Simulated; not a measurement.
# Pd2O4, r2SCAN: a self-consistent calculation at fixed positions

Program: an electronic-structure code (development build), plane waves with its own PAW datasets. The cell is a known structure type with other elements put in, at an estimated volume. It was generated, and needn't be a real material.

## Input

Lengths are in Å, energies in eV and positions fractional. Keys for the starting density, mixing and convergence are left out.

```yaml
crystal:
  lattice:
    - [4.519425, 0.0, 0.0]
    - [0.0, 4.519425, 0.0]
    - [0.0, 0.0, 3.197431]
  atoms:
    - { symbol: Pd, position: [0.0, 0.0, 0.0] }
    - { symbol: Pd, position: [0.5, 0.5, 0.5] }
    - { symbol: O, position: [0.3081, 0.3081, 0.0] }
    - { symbol: O, position: [0.1919, 0.8081, 0.5] }
    - { symbol: O, position: [0.6919, 0.6919, 0.0] }
    - { symbol: O, position: [0.8081, 0.1919, 0.5] }
kpoints:
  mp_grid: { grid: [4, 4, 6], shift: [0.5, 0.5, 0.0] }
magnetization:
  spin_polarized: false
scf:
  occupations: { method: fermi_dirac }
  lower_state_search: "off"
hamiltonian:
  pseudopotentials: { kind: paw }
  xc: r2scan
basis:
  ecutwfc: 500
```

## Result

- Free energy: -16237.8602 eV per cell, -2706.3100 eV per atom (its zero depends on the PAW datasets)
- Energy extrapolated to zero smearing: -16237.7956 eV per cell
- Valence electrons: 60
- k-points at the start of the run: 12
- Spin: not polarised

Electrons near each atom are the smooth valence density's integral over a sphere (radii in Å: Pd 1.40, O 0.95). The spheres may overlap, only waves up to 11 Å⁻¹ are summed, and the values aren't ionic charges.

| Atom | Electrons |
|---|---|
| Pd 1 | 17.80 |
| Pd 2 | 17.80 |
| O 3 | 5.66 |
| O 4 | 5.66 |
| O 5 | 5.66 |
| O 6 | 5.66 |

Long-wave Fourier components of the smooth valence density, as its integral over the cell times exp(-iG·r), in electrons:

| h k l | d, Å | Re | Im |
|---|---|---|---|
| 1 1 0 | 3.196 | 26.0 | 0.00 |
| 1 -1 0 | 3.196 | 26.0 | 0.00 |
| 0 1 1 | 2.610 | 14.6 | 0.00 |
| 0 1 -1 | 2.610 | 14.6 | 0.00 |
| 1 0 1 | 2.610 | 14.6 | 0.00 |
| 1 0 -1 | 2.610 | 14.6 | 0.00 |
| 1 1 1 | 2.260 | -12.1 | 0.00 |
| 1 1 -1 | 2.260 | -12.1 | 0.00 |
| 1 -1 1 | 2.260 | 12.1 | 0.00 |
| 1 -1 -1 | 2.260 | 12.1 | 0.00 |
| 0 2 0 | 2.260 | 7.16 | 0.00 |
| 2 0 0 | 2.260 | 7.16 | 0.00 |
| 1 2 0 | 2.021 | 7.58 | 0.00 |
| 1 -2 0 | 2.021 | -7.58 | 0.00 |

This state isn't known to be the ground state.
